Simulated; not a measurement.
# As2Li6, PBE: a self-consistent calculation at fixed positions

Program: an electronic-structure code (development build), plane waves with its own PAW datasets. The cell is strained, with displaced atoms. It was generated, and needn't be a real material.

## Input

Lengths are in Å, energies in eV and positions fractional. Keys for the starting density, mixing and convergence are left out.

```yaml
crystal:
  lattice:
    - [2.19796, 3.800473, 0.021445]
    - [-2.19541, 3.799001, 0.011709]
    - [0.017334, 0.034077, 7.84982]
  atoms:
    - { symbol: As, position: [0.33437, 0.330726, 0.251786] }
    - { symbol: As, position: [0.658826, 0.676828, 0.767816] }
    - { symbol: Li, position: [0.030026, 0.950109, 0.244087] }
    - { symbol: Li, position: [0.034542, 0.001046, 0.7574] }
    - { symbol: Li, position: [0.356223, 0.309314, 0.59299] }
    - { symbol: Li, position: [0.697605, 0.632832, 0.108564] }
    - { symbol: Li, position: [0.33965, 0.319462, 0.898713] }
    - { symbol: Li, position: [0.685964, 0.648013, 0.412514] }
kpoints:
  mp_grid: { grid: [5, 5, 3], shift: [0.5, 0.5, 0.5] }
magnetization:
  spin_polarized: false
scf:
  occupations: { method: fermi_dirac }
  lower_state_search: "off"
hamiltonian:
  pseudopotentials: { kind: paw }
  xc: pbe
basis:
  ecutwfc: 420
```

## Result

- Free energy: -10945.8892 eV per cell, -1368.2361 eV per atom (its zero depends on the PAW datasets)
- Energy extrapolated to zero smearing: -10945.8891 eV per cell
- Valence electrons: 48
- k-points at the start of the run: 38
- Spin: not polarised

Electrons near each atom are the smooth valence density's integral over a sphere (radii in Å: As 1.40, Li 1.40). The spheres may overlap, only waves up to 11 Å⁻¹ are summed, and the values aren't ionic charges.

| Atom | Electrons |
|---|---|
| As 1 | 14.13 |
| As 2 | 14.13 |
| Li 3 | 2.90 |
| Li 4 | 2.89 |
| Li 5 | 2.66 |
| Li 6 | 2.73 |
| Li 7 | 2.73 |
| Li 8 | 2.65 |

Long-wave Fourier components of the smooth valence density, as its integral over the cell times exp(-iG·r), in electrons:

| h k l | d, Å | Re | Im |
|---|---|---|---|
| 0 0 1 | 7.849 | 1.37 | -0.11 |
| 0 0 2 | 3.925 | -24.9 | 2.84 |
| 1 0 0 | 3.804 | -12.1 | -0.64 |
| 0 1 0 | 3.802 | -11.1 | 0.29 |
| 1 1 0 | 3.800 | -12.1 | -0.25 |
| 1 0 1 | 3.435 | -14.8 | 0.07 |
| 1 1 1 | 3.432 | 15.3 | -1.25 |
| 0 1 1 | 3.423 | -15.3 | 2.28 |
| 0 1 -1 | 3.421 | 14.5 | -0.06 |
| 1 0 -1 | 3.413 | 14.5 | 1.85 |
| 1 1 -1 | 3.408 | -15.9 | -1.03 |
| 1 0 2 | 2.743 | 3.93 | 0.07 |
| 1 1 2 | 2.742 | 6.30 | -1.22 |
| 0 1 2 | 2.732 | 2.40 | -1.62 |

This state isn't known to be the ground state.
